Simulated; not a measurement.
# NbO8P2Pd, PBE: a self-consistent calculation at fixed positions

Program: an electronic-structure code (development build), plane waves with its own PAW datasets. The cell is a known structure type with other elements put in, then strained and with its atoms displaced. It was generated, and needn't be a real material.

## Input

Lengths are in Å, energies in eV and positions fractional. Keys for the starting density, mixing and convergence are left out.

```yaml
crystal:
  lattice:
    - [4.082239, 2.45447, -0.010321]
    - [4.078476, -2.448222, -0.006572]
    - [0.482341, 0.006682, -8.312496]
  atoms:
    - { symbol: Nb, position: [0.994135, 0.0003, 0.503687] }
    - { symbol: O, position: [0.794568, 0.771197, 0.580743] }
    - { symbol: O, position: [0.222526, 0.210579, 0.427116] }
    - { symbol: O, position: [0.680828, 0.673537, 0.860748] }
    - { symbol: O, position: [0.314782, 0.335223, 0.145925] }
    - { symbol: O, position: [0.314492, 0.794114, 0.648837] }
    - { symbol: O, position: [0.233756, 0.686121, 0.361422] }
    - { symbol: O, position: [0.666863, 0.24282, 0.350045] }
    - { symbol: O, position: [0.782862, 0.317155, 0.642609] }
    - { symbol: P, position: [0.642879, 0.633701, 0.686292] }
    - { symbol: P, position: [0.347686, 0.359846, 0.309776] }
    - { symbol: Pd, position: [0.000538, 0.989705, 0.996884] }
kpoints:
  mp_grid: { grid: [4, 4, 2], shift: [0.5, 0.0, 0.5] }
magnetization:
  spin_polarized: false
scf:
  occupations: { method: fermi_dirac, width: 0.0138 }
  lower_state_search: "off"
hamiltonian:
  pseudopotentials: { kind: paw }
  xc: pbe
basis:
  ecutwfc: 420
```

## Result

- Free energy: -17572.6266 eV per cell, -1464.3856 eV per atom (its zero depends on the PAW datasets)
- Energy extrapolated to zero smearing: -17572.6186 eV per cell
- Valence electrons: 89
- k-points at the start of the run: 16
- Spin: not polarised

Electrons near each atom are the smooth valence density's integral over a sphere (radii in Å: Nb 1.40, O 0.95, P 1.39, Pd 1.40). The spheres may overlap, only waves up to 11 Å⁻¹ are summed, and the values aren't ionic charges.

| Atom | Electrons |
|---|---|
| Nb 1 | 13.29 |
| O 2 | 6.19 |
| O 3 | 6.16 |
| O 4 | 5.83 |
| O 5 | 5.98 |
| O 6 | 6.18 |
| O 7 | 6.15 |
| O 8 | 6.17 |
| O 9 | 6.26 |
| P 10 | 12.10 |
| P 11 | 12.36 |
| Pd 12 | 16.62 |

Long-wave Fourier components of the smooth valence density, as its integral over the cell times exp(-iG·r), in electrons:

| h k l | d, Å | Re | Im |
|---|---|---|---|
| 0 0 1 | 8.312 | -15.1 | 0.68 |
| 1 0 0 | 4.203 | 14.7 | -0.39 |
| 0 1 0 | 4.198 | 13.7 | 0.90 |
| 0 0 2 | 4.156 | 17.5 | -0.05 |
| 1 1 0 | 4.073 | 22.8 | 0.14 |
| 1 0 1 | 3.801 | -12.3 | 1.81 |
| 0 1 1 | 3.793 | -12.5 | 2.36 |
| 1 1 1 | 3.747 | 17.2 | 1.09 |
| 0 1 -1 | 3.703 | 18.7 | -0.19 |
| 1 0 -1 | 3.703 | 18.9 | -1.16 |
| 1 1 -1 | 3.574 | -17.2 | 1.23 |
| 1 0 2 | 3.004 | 24.4 | -1.24 |
| 1 1 2 | 3.000 | 9.62 | 1.54 |
| 0 1 2 | 2.998 | 23.4 | 0.99 |

This state isn't known to be the ground state.
